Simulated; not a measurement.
# Pd, BLYP: a self-consistent calculation at fixed positions

Program: an electronic-structure code (development build), plane waves with its own PAW datasets. The system is an isolated atom, molecule or cluster in a periodic box.

## Input

Lengths are in Å, energies in eV and positions fractional. Keys for the starting density, mixing and convergence are left out.

```yaml
crystal:
  lattice:
    - [9.008494, 0.0, 0.0]
    - [0.0, 11.044677, 0.0]
    - [0.0, 0.0, 8.34149]
  atoms:
    - { symbol: Pd, position: [0.036524, 0.629648, 0.885258] }
kpoints:
  mp_grid: { grid: [1, 1, 1], shift: [0.0, 0.0, 0.0] }
magnetization:
  spin_polarized: false
scf:
  occupations: { method: fermi_dirac, width: 0.0751 }
  lower_state_search: "off"
hamiltonian:
  pseudopotentials: { kind: paw }
  xc: blyp
basis:
  ecutwfc: 420
```

## Result

- Free energy: -6984.6028 eV per cell, -6984.6028 eV per atom (its zero depends on the PAW datasets)
- Energy extrapolated to zero smearing: -6984.5805 eV per cell
- Valence electrons: 18
- k-points at the start of the run: 1
- Spin: not polarised

Electrons near each atom are the smooth valence density's integral over a sphere (radii in Å: Pd 1.40). The spheres may overlap, only waves up to 11 Å⁻¹ are summed, and the values aren't ionic charges.

| Atom | Electrons |
|---|---|
| Pd 1 | 16.96 |

Long-wave Fourier components of the smooth valence density, as its integral over the cell times exp(-iG·r), in electrons:

| h k l | d, Å | Re | Im |
|---|---|---|---|
| 0 1 0 | 11.045 | -11.9 | 12.6 |
| 1 0 0 | 9.008 | 16.6 | -3.88 |
| 0 0 1 | 8.341 | 12.7 | 11.2 |
| 1 1 0 | 6.981 | -8.30 | 14.3 |
| 1 -1 0 | 6.981 | -13.8 | -9.12 |
| 0 1 1 | 6.656 | -16.3 | 1.53 |
| 0 1 -1 | 6.656 | -0.58 | 16.4 |
| 1 0 1 | 6.121 | 14.2 | 7.59 |
| 1 0 -1 | 6.121 | 9.35 | -13.1 |
| 0 2 0 | 5.522 | -0.92 | -15.7 |
| 1 1 1 | 5.354 | -14.8 | 4.95 |
| 1 1 -1 | 5.354 | 3.01 | 15.3 |
| 1 -1 1 | 5.354 | -4.08 | -15.0 |
| 1 -1 -1 | 5.354 | -15.4 | 2.11 |

This state isn't known to be the ground state.
